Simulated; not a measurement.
# Mg2Cu4Ge2Se8, r2SCAN: a self-consistent calculation at fixed positions

Program: an electronic-structure code (development build), plane waves with its own PAW datasets. The cell is a known structure type with other elements put in, at an estimated volume. It was generated, and needn't be a real material.

## Input

Lengths are in Å, energies in eV and positions fractional. Keys for the starting density, mixing and convergence are left out.

```yaml
crystal:
  lattice:
    - [7.935478, 0.0, 0.0]
    - [0.0, 6.768741, 0.0]
    - [0.0, 0.0, 6.467446]
  atoms:
    - { symbol: Mg, position: [0.0, 0.6609, 0.4996] }
    - { symbol: Mg, position: [0.5, 0.3391, 0.9996] }
    - { symbol: Cu, position: [0.25186, 0.17587, 0.49469] }
    - { symbol: Cu, position: [0.24814, 0.82413, 0.99469] }
    - { symbol: Cu, position: [0.74814, 0.17587, 0.49469] }
    - { symbol: Cu, position: [0.75186, 0.82413, 0.99469] }
    - { symbol: Ge, position: [0.0, 0.32461, 0.0008] }
    - { symbol: Ge, position: [0.5, 0.67539, 0.5008] }
    - { symbol: Se, position: [0.2345, 0.1606, 0.1266] }
    - { symbol: Se, position: [0.2655, 0.8394, 0.6266] }
    - { symbol: Se, position: [0.7655, 0.1606, 0.1266] }
    - { symbol: Se, position: [0.7345, 0.8394, 0.6266] }
    - { symbol: Se, position: [0.0, 0.3117, 0.6455] }
    - { symbol: Se, position: [0.5, 0.6883, 0.1455] }
    - { symbol: Se, position: [0.0, 0.6487, 0.1116] }
    - { symbol: Se, position: [0.5, 0.3513, 0.6116] }
kpoints:
  mp_grid: { grid: [3, 3, 3], shift: [0.5, 0.0, 0.5] }
magnetization:
  spin_polarized: false
scf:
  occupations: { method: fermi_dirac, width: 0.0462 }
  lower_state_search: "off"
hamiltonian:
  pseudopotentials: { kind: paw }
  xc: r2scan
basis:
  ecutwfc: 500
```

## Result

- Free energy: -82817.4784 eV per cell, -5176.0924 eV per atom (its zero depends on the PAW datasets)
- Energy extrapolated to zero smearing: -82817.4784 eV per cell
- Valence electrons: 252
- k-points at the start of the run: 8
- Spin: not polarised

Electrons near each atom are the smooth valence density's integral over a sphere (radii in Å: Mg 1.40, Cu 1.40, Ge 1.40, Se 1.40). The spheres may overlap, only waves up to 11 Å⁻¹ are summed, and the values aren't ionic charges.

| Atom | Electrons |
|---|---|
| Mg 1 | 9.02 |
| Mg 2 | 9.02 |
| Cu 3 | 18.61 |
| Cu 4 | 18.61 |
| Cu 5 | 18.61 |
| Cu 6 | 18.61 |
| Ge 7 | 13.28 |
| Ge 8 | 13.28 |
| Se 9 | 15.25 |
| Se 10 | 15.25 |
| Se 11 | 15.25 |
| Se 12 | 15.25 |
| Se 13 | 15.27 |
| Se 14 | 15.27 |
| Se 15 | 15.26 |
| Se 16 | 15.26 |

Long-wave Fourier components of the smooth valence density, as its integral over the cell times exp(-iG·r), in electrons:

| h k l | d, Å | Re | Im |
|---|---|---|---|
| 0 1 0 | 6.769 | 13.8 | 0.00 |
| 1 1 0 | 5.150 | 0.00 | -14.1 |
| 1 -1 0 | 5.150 | 0.00 | 14.1 |
| 1 0 1 | 5.013 | 15.6 | 0.08 |
| 1 0 -1 | 5.013 | 15.6 | -0.08 |
| 0 1 1 | 4.676 | -0.86 | 25.4 |
| 0 1 -1 | 4.676 | 0.86 | 25.4 |
| 1 1 1 | 4.029 | -5.02 | 0.29 |
| 1 1 -1 | 4.029 | -5.02 | -0.29 |
| 1 -1 1 | 4.029 | -5.02 | 0.29 |
| 1 -1 -1 | 4.029 | -5.02 | -0.29 |
| 2 0 0 | 3.968 | -26.3 | 0.00 |
| 2 1 0 | 3.423 | -92.5 | 0.00 |
| 2 -1 0 | 3.423 | -92.5 | 0.00 |

This state isn't known to be the ground state.
